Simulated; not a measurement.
# Cs2InAgCl6, r2SCAN: a self-consistent calculation at fixed positions

Program: an electronic-structure code (development build), plane waves with its own PAW datasets. The cell is strained, with displaced atoms. It was generated, and needn't be a real material.

## Input

Lengths are in Å, energies in eV and positions fractional. Keys for the starting density, mixing and convergence are left out.

```yaml
crystal:
  lattice:
    - [-0.054276, 5.058241, 5.090506]
    - [5.043052, -0.038009, 5.074239]
    - [5.026089, 5.025012, -0.021047]
  atoms:
    - { symbol: Cs, position: [0.271743, 0.223336, 0.232552] }
    - { symbol: Cs, position: [0.728316, 0.751895, 0.715689] }
    - { symbol: In, position: [0.991058, 0.987578, 0.980313] }
    - { symbol: Ag, position: [0.469097, 0.530673, 0.458705] }
    - { symbol: Cl, position: [0.751326, 0.206433, 0.321566] }
    - { symbol: Cl, position: [0.26664, 0.712151, 0.268916] }
    - { symbol: Cl, position: [0.194078, 0.827937, 0.775412] }
    - { symbol: Cl, position: [0.71656, 0.280324, 0.79827] }
    - { symbol: Cl, position: [0.188484, 0.24088, 0.785246] }
    - { symbol: Cl, position: [0.729831, 0.703824, 0.285123] }
kpoints:
  mp_grid: { grid: [3, 3, 3], shift: [0.0, 0.5, 0.0] }
magnetization:
  spin_polarized: false
scf:
  occupations: { method: fermi_dirac }
  lower_state_search: "off"
hamiltonian:
  pseudopotentials: { kind: paw }
  xc: r2scan
basis:
  ecutwfc: 500
```

## Result

- Free energy: -31098.3741 eV per cell, -3109.8374 eV per atom (its zero depends on the PAW datasets)
- Energy extrapolated to zero smearing: -31098.3741 eV per cell
- Valence electrons: 92
- k-points at the start of the run: 14
- Spin: not polarised

Electrons near each atom are the smooth valence density's integral over a sphere (radii in Å: Cs 1.40, In 1.40, Ag 1.40, Cl 1.28). The spheres may overlap, only waves up to 11 Å⁻¹ are summed, and the values aren't ionic charges.

| Atom | Electrons |
|---|---|
| Cs 1 | 6.70 |
| Cs 2 | 6.71 |
| In 3 | 12.20 |
| Ag 4 | 18.60 |
| Cl 5 | 6.28 |
| Cl 6 | 6.65 |
| Cl 7 | 6.83 |
| Cl 8 | 6.31 |
| Cl 9 | 6.34 |
| Cl 10 | 6.36 |

Long-wave Fourier components of the smooth valence density, as its integral over the cell times exp(-iG·r), in electrons:

| h k l | d, Å | Re | Im |
|---|---|---|---|
| 1 0 0 | 5.896 | -5.75 | -1.90 |
| 0 1 0 | 5.871 | -4.07 | 3.30 |
| 0 0 1 | 5.845 | -6.79 | -2.93 |
| 1 1 1 | 5.812 | -2.01 | -1.81 |
| 1 1 0 | 5.093 | 26.5 | -2.64 |
| 0 1 1 | 5.061 | 26.3 | 2.17 |
| 1 0 1 | 5.060 | 23.7 | 7.79 |
| 1 -1 0 | 3.604 | 22.6 | 2.95 |
| 1 0 -1 | 3.603 | 23.3 | -8.72 |
| 0 1 -1 | 3.591 | 20.0 | -11.2 |
| 2 1 1 | 3.588 | 20.6 | 6.96 |
| 1 2 1 | 3.577 | 22.3 | 4.84 |
| 1 1 2 | 3.554 | 20.6 | 20.6 |
| 2 1 0 | 3.077 | -5.66 | -1.88 |

This state isn't known to be the ground state.
